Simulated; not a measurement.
# YAu, PBE: a self-consistent calculation at fixed positions

Program: an electronic-structure code (development build), plane waves with its own PAW datasets. The cell is a known structure type with other elements put in, at an estimated volume. It was generated, and needn't be a real material.

## Input

Lengths are in Å, energies in eV and positions fractional. Keys for the starting density, mixing and convergence are left out.

```yaml
crystal:
  lattice:
    - [3.483567, 0.0, 0.0]
    - [0.0, 3.483567, 0.0]
    - [0.0, 0.0, 3.483567]
  atoms:
    - { symbol: "Y", position: [0.5, 0.5, 0.5] }
    - { symbol: Au, position: [0.0, 0.0, 0.0] }
kpoints:
  mp_grid: { grid: [5, 5, 5], shift: [0.5, 0.5, 0.5] }
magnetization:
  spin_polarized: false
scf:
  occupations: { method: fermi_dirac, width: 0.076 }
  lower_state_search: "off"
hamiltonian:
  pseudopotentials: { kind: paw }
  xc: pbe
basis:
  ecutwfc: 420
```

## Result

- Free energy: -16999.5357 eV per cell, -8499.7678 eV per atom (its zero depends on the PAW datasets)
- Energy extrapolated to zero smearing: -16999.5108 eV per cell
- Valence electrons: 30
- k-points at the start of the run: 10
- Spin: not polarised

Electrons near each atom are the smooth valence density's integral over a sphere (radii in Å: Y 1.40, Au 1.40). The spheres may overlap, only waves up to 11 Å⁻¹ are summed, and the values aren't ionic charges.

| Atom | Electrons |
|---|---|
| Y 1 | 8.96 |
| Au 2 | 17.98 |

Long-wave Fourier components of the smooth valence density, as its integral over the cell times exp(-iG·r), in electrons:

| h k l | d, Å | Re | Im |
|---|---|---|---|
| 0 0 1 | 3.484 | 7.07 | 0.00 |
| 0 1 0 | 3.484 | 7.07 | 0.00 |
| 1 0 0 | 3.484 | 7.07 | 0.00 |
| 0 1 1 | 2.463 | 13.5 | 0.00 |
| 0 1 -1 | 2.463 | 13.5 | 0.00 |
| 1 0 1 | 2.463 | 13.5 | 0.00 |
| 1 0 -1 | 2.463 | 13.5 | 0.00 |
| 1 1 0 | 2.463 | 13.5 | 0.00 |
| 1 -1 0 | 2.463 | 13.5 | 0.00 |
| 1 1 1 | 2.011 | 4.07 | 0.00 |
| 1 1 -1 | 2.011 | 4.07 | 0.00 |
| 1 -1 1 | 2.011 | 4.07 | 0.00 |
| 1 -1 -1 | 2.011 | 4.07 | 0.00 |
| 0 0 2 | 1.742 | 7.38 | 0.00 |

This state isn't known to be the ground state.
